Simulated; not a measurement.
# As3Ce3Pt3, a composed functional: a self-consistent calculation at fixed positions

Program: an electronic-structure code (development build), plane waves with its own PAW datasets. The cell is a known structure type with other elements put in, then strained and with its atoms displaced. It was generated, and needn't be a real material.

## Input

Lengths are in Å, energies in eV and positions fractional. Keys for the starting density, mixing and convergence are left out.

```yaml
crystal:
  lattice:
    - [3.729163, 6.671661, 0.019191]
    - [-3.851173, 6.742103, 0.000277]
    - [0.009867, 0.005864, 4.040095]
  atoms:
    - { symbol: As, position: [0.22043, 0.729452, 0.439941] }
    - { symbol: As, position: [0.711182, 0.035218, 0.488708] }
    - { symbol: As, position: [0.016643, 0.257047, 0.460654] }
    - { symbol: Ce, position: [0.592521, 0.432983, 0.034337] }
    - { symbol: Ce, position: [0.425299, 0.010156, 0.031336] }
    - { symbol: Ce, position: [0.995676, 0.525115, 0.941982] }
    - { symbol: Pt, position: [0.333221, 0.344471, 0.501655] }
    - { symbol: Pt, position: [0.662634, 0.65401, 0.587451] }
    - { symbol: Pt, position: [0.015969, 0.955757, 0.986099] }
kpoints:
  mp_grid: { grid: [3, 3, 5], shift: [0.5, 0.0, 0.0] }
magnetization:
  spin_polarized: false
scf:
  occupations: { method: fermi_dirac }
  lower_state_search: standard
hamiltonian:
  pseudopotentials: { kind: paw }
  xc: { exchange: r2scan, correlation: pbe }
basis:
  ecutwfc: 500
```

## Result

- Free energy: -71970.6823 eV per cell, -7996.7425 eV per atom (its zero depends on the PAW datasets)
- Energy extrapolated to zero smearing: -71970.4158 eV per cell
- Valence electrons: 135
- k-points at the start of the run: 23
- Spin: not polarised

Electrons near each atom are the smooth valence density's integral over a sphere (radii in Å: As 1.40, Ce 1.40, Pt 1.40). The spheres may overlap, only waves up to 11 Å⁻¹ are summed, and the values aren't ionic charges.

| Atom | Electrons |
|---|---|
| As 1 | 14.09 |
| As 2 | 14.04 |
| As 3 | 14.15 |
| Ce 4 | 9.33 |
| Ce 5 | 9.29 |
| Ce 6 | 9.46 |
| Pt 7 | 17.11 |
| Pt 8 | 17.16 |
| Pt 9 | 16.86 |

Long-wave Fourier components of the smooth valence density, as its integral over the cell times exp(-iG·r), in electrons:

| h k l | d, Å | Re | Im |
|---|---|---|---|
| 1 1 0 | 6.706 | 4.01 | 2.90 |
| 0 1 0 | 6.651 | -0.36 | -1.80 |
| 1 0 0 | 6.547 | 5.46 | -2.22 |
| 0 0 1 | 4.040 | -26.4 | 0.00 |
| 1 2 0 | 3.882 | 17.8 | 25.0 |
| 2 1 0 | 3.820 | 23.7 | -12.8 |
| 1 -1 0 | 3.790 | 14.0 | 6.93 |
| 1 1 1 | 3.465 | 13.1 | -12.5 |
| 0 1 -1 | 3.457 | 16.2 | 11.0 |
| 1 1 -1 | 3.456 | 4.87 | 2.05 |
| 0 1 1 | 3.449 | 5.69 | 1.30 |
| 1 0 1 | 3.447 | 1.01 | 0.04 |
| 1 0 -1 | 3.429 | 18.3 | 3.21 |
| 2 2 0 | 3.353 | -2.64 | 13.4 |

This state isn't known to be the ground state.
